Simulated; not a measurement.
# Co2As2Mn2, a composed functional: a self-consistent calculation at fixed positions

Program: an electronic-structure code (development build), plane waves with its own PAW datasets. The cell is a known structure type with other elements put in, at an estimated volume. It was generated, and needn't be a real material.

## Input

Lengths are in Å, energies in eV and positions fractional. Keys for the starting density, mixing and convergence are left out.

```yaml
crystal:
  lattice:
    - [3.696781, 0.0, 0.0]
    - [0.0, 3.696781, 0.0]
    - [0.0, 0.0, 5.920835]
  atoms:
    - { symbol: Co, position: [0.0, 0.0, 0.0] }
    - { symbol: Co, position: [0.5, 0.5, 0.0] }
    - { symbol: As, position: [0.0, 0.5, 0.746] }
    - { symbol: As, position: [0.5, 0.0, 0.254] }
    - { symbol: Mn, position: [0.0, 0.5, 0.3293] }
    - { symbol: Mn, position: [0.5, 0.0, 0.6707] }
kpoints:
  mp_grid: { grid: [5, 5, 3], shift: [0.0, 0.0, 0.5] }
magnetization:
  spin_polarized: false
scf:
  occupations: { method: fermi_dirac, width: 0.0984 }
  lower_state_search: "off"
hamiltonian:
  pseudopotentials: { kind: paw }
  xc: { exchange: { rpbe: 0.12, rpw86: 0.88 }, correlation: pbe }
basis:
  ecutwfc: 420
```

## Result

- Free energy: -27910.9821 eV per cell, -4651.8303 eV per atom (its zero depends on the PAW datasets)
- Energy extrapolated to zero smearing: -27910.7880 eV per cell
- Valence electrons: 94
- k-points at the start of the run: 12
- Spin: not polarised

Electrons near each atom are the smooth valence density's integral over a sphere (radii in Å: Co 1.39, As 1.40, Mn 1.40). The spheres may overlap, only waves up to 11 Å⁻¹ are summed, and the values aren't ionic charges.

| Atom | Electrons |
|---|---|
| Co 1 | 17.21 |
| Co 2 | 17.21 |
| As 3 | 14.51 |
| As 4 | 14.51 |
| Mn 5 | 14.45 |
| Mn 6 | 14.45 |

Long-wave Fourier components of the smooth valence density, as its integral over the cell times exp(-iG·r), in electrons:

| h k l | d, Å | Re | Im |
|---|---|---|---|
| 0 0 1 | 5.921 | 17.6 | 0.00 |
| 0 1 1 | 3.136 | 0.00 | -1.83 |
| 0 1 -1 | 3.136 | 0.00 | 1.83 |
| 1 0 1 | 3.136 | 0.00 | 1.83 |
| 1 0 -1 | 3.136 | 0.00 | -1.83 |
| 0 0 2 | 2.960 | -5.98 | 0.00 |
| 1 1 0 | 2.614 | -13.8 | 0.00 |
| 1 -1 0 | 2.614 | -13.8 | 0.00 |
| 1 1 1 | 2.391 | 30.9 | 0.00 |
| 1 1 -1 | 2.391 | 30.9 | 0.00 |
| 1 -1 1 | 2.391 | 30.9 | 0.00 |
| 1 -1 -1 | 2.391 | 30.9 | 0.00 |
| 0 1 2 | 2.311 | 0.00 | -13.5 |
| 0 1 -2 | 2.311 | 0.00 | 13.5 |

This state isn't known to be the ground state.
